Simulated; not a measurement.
# PbO3ZrIr, HSE06: a self-consistent calculation at fixed positions

Program: an electronic-structure code (development build), plane waves with its own PAW datasets. The cell is a crystal's, with a point defect. It was generated, and needn't be a real material.

## Input

Lengths are in Å, energies in eV and positions fractional. Keys for the starting density, mixing and convergence are left out.

```yaml
crystal:
  lattice:
    - [3.281724, 3.316468, 0.088132]
    - [3.122472, -3.157406, 0.0549]
    - [-0.100389, -0.023297, -4.601893]
  atoms:
    - { symbol: Pb, position: [0.007022, 0.992617, 0.018392] }
    - { symbol: O, position: [0.523071, 0.057421, 0.500888] }
    - { symbol: O, position: [0.952815, 0.526547, 0.476012] }
    - { symbol: O, position: [0.481569, 0.52401, 0.013898] }
    - { symbol: Zr, position: [0.469994, 0.520061, 0.486643] }
    - { symbol: Ir, position: [0.146817, 0.050562, 0.487114] }
kpoints:
  mp_grid: { grid: [2, 2, 2], shift: [0, 0, 0] }
magnetization:
  spin_polarized: false
scf:
  occupations: { method: cold, width: 0.042 }
hamiltonian:
  pseudopotentials: { kind: paw }
  xc: hse06
total_charge: -1
basis:
  ecutwfc: 420
```

## Result

The hybrid ran on the mesh above. Its free energy and density were then corrected to a 4×4×4 mesh, by adding the change that a PBE run showed between the two meshes.

- Free energy: -29719.7488 eV per cell, -4953.2915 eV per atom (its zero depends on the PAW datasets)
- Valence electrons: 62
- k-points at the start of the run: 8
- Spin: not polarised

Electrons near each atom are the smooth valence density's integral over a sphere (radii in Å: Pb 1.40, O 0.95, Zr 1.40, Ir 1.40). The spheres may overlap, only waves up to 11 Å⁻¹ are summed, and the values aren't ionic charges.

| Atom | Electrons |
|---|---|
| Pb 1 | 12.43 |
| O 2 | 5.95 |
| O 3 | 5.65 |
| O 4 | 5.63 |
| Zr 5 | 10.15 |
| Ir 6 | 17.18 |

Long-wave Fourier components of the smooth valence density, as its integral over the cell times exp(-iG·r), in electrons:

| h k l | d, Å | Re | Im |
|---|---|---|---|
| 1 0 0 | 4.663 | 4.66 | -11.2 |
| 0 0 1 | 4.598 | -16.9 | -4.28 |
| 0 1 0 | 4.439 | 8.87 | -2.75 |
| 1 0 -1 | 3.338 | 3.98 | 8.27 |
| 1 -1 0 | 3.234 | 18.7 | -6.84 |
| 0 1 -1 | 3.234 | -0.37 | 4.58 |
| 1 0 1 | 3.213 | 2.29 | 5.61 |
| 1 1 0 | 3.197 | 13.6 | -8.09 |
| 0 1 1 | 3.155 | -0.42 | 4.37 |
| 1 1 -1 | 2.680 | 11.3 | 7.62 |
| 1 -1 -1 | 2.656 | 6.78 | 8.29 |
| 1 -1 1 | 2.635 | 5.66 | 5.05 |
| 1 1 1 | 2.573 | 9.35 | 4.98 |
| 2 0 0 | 2.331 | 17.2 | -4.48 |

This state isn't known to be the ground state.
